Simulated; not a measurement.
# Mn2Sb4, r2SCAN: a self-consistent calculation at fixed positions

Program: an electronic-structure code (development build), plane waves with its own PAW datasets. The cell is a known structure type with other elements put in, at an estimated volume. It was generated, and needn't be a real material.

## Input

Lengths are in Å, energies in eV and positions fractional. Keys for the starting density, mixing and convergence are left out.

```yaml
crystal:
  lattice:
    - [0.0, 3.936747, 0.0]
    - [6.237956, -1.968374, 0.0]
    - [1.023593, 0.0, -5.271701]
  atoms:
    - { symbol: Mn, position: [0.23124, 0.46248, 0.6517] }
    - { symbol: Mn, position: [0.76876, 0.53752, 0.3483] }
    - { symbol: Sb, position: [0.41717, 0.83434, 0.3019] }
    - { symbol: Sb, position: [0.58283, 0.16566, 0.6981] }
    - { symbol: Sb, position: [0.15928, 0.31856, 0.17996] }
    - { symbol: Sb, position: [0.84072, 0.68144, 0.82004] }
kpoints:
  mp_grid: { grid: [5, 3, 4], shift: [0.5, 0.5, 0.0] }
magnetization:
  spin_polarized: false
scf:
  occupations: { method: fermi_dirac }
  lower_state_search: "off"
hamiltonian:
  pseudopotentials: { kind: paw }
  xc: r2scan
basis:
  ecutwfc: 500
```

## Result

- Free energy: -33802.1777 eV per cell, -5633.6963 eV per atom (its zero depends on the PAW datasets)
- Energy extrapolated to zero smearing: -33802.0616 eV per cell
- Valence electrons: 90
- k-points at the start of the run: 31
- Spin: not polarised

Electrons near each atom are the smooth valence density's integral over a sphere (radii in Å: Mn 1.40, Sb 1.40). The spheres may overlap, only waves up to 11 Å⁻¹ are summed, and the values aren't ionic charges.

| Atom | Electrons |
|---|---|
| Mn 1 | 14.80 |
| Mn 2 | 14.80 |
| Sb 3 | 13.08 |
| Sb 4 | 13.08 |
| Sb 5 | 13.11 |
| Sb 6 | 13.11 |

Long-wave Fourier components of the smooth valence density, as the integral over the cell of the density times exp(-iG·r), in electrons:

| h k l | d, Å | Re | Im |
|---|---|---|---|
| 0 1 0 | 6.124 | -24.2 | 0.00 |
| 0 0 1 | 5.272 | -12.7 | 0.00 |
| 0 1 1 | 4.435 | 11.0 | 0.00 |
| 1 0 0 | 3.748 | -4.03 | 0.00 |
| 1 -1 0 | 3.748 | -4.03 | 0.00 |
| 0 1 -1 | 3.665 | 1.84 | 0.00 |
| 1 0 1 | 3.142 | 2.69 | 0.00 |
| 1 -1 -1 | 3.142 | 2.69 | 0.00 |
| 0 2 0 | 3.062 | -1.62 | 0.00 |
| 1 0 -1 | 2.974 | 12.4 | 0.00 |
| 1 -1 1 | 2.974 | 12.4 | 0.00 |
| 0 2 1 | 2.898 | 5.88 | 0.00 |
| 1 1 0 | 2.834 | -23.8 | 0.00 |
| 1 -2 0 | 2.834 | -23.8 | 0.00 |

This state isn't known to be the ground state. Spin polarisation was switched off, and a magnetic state may lie much lower.
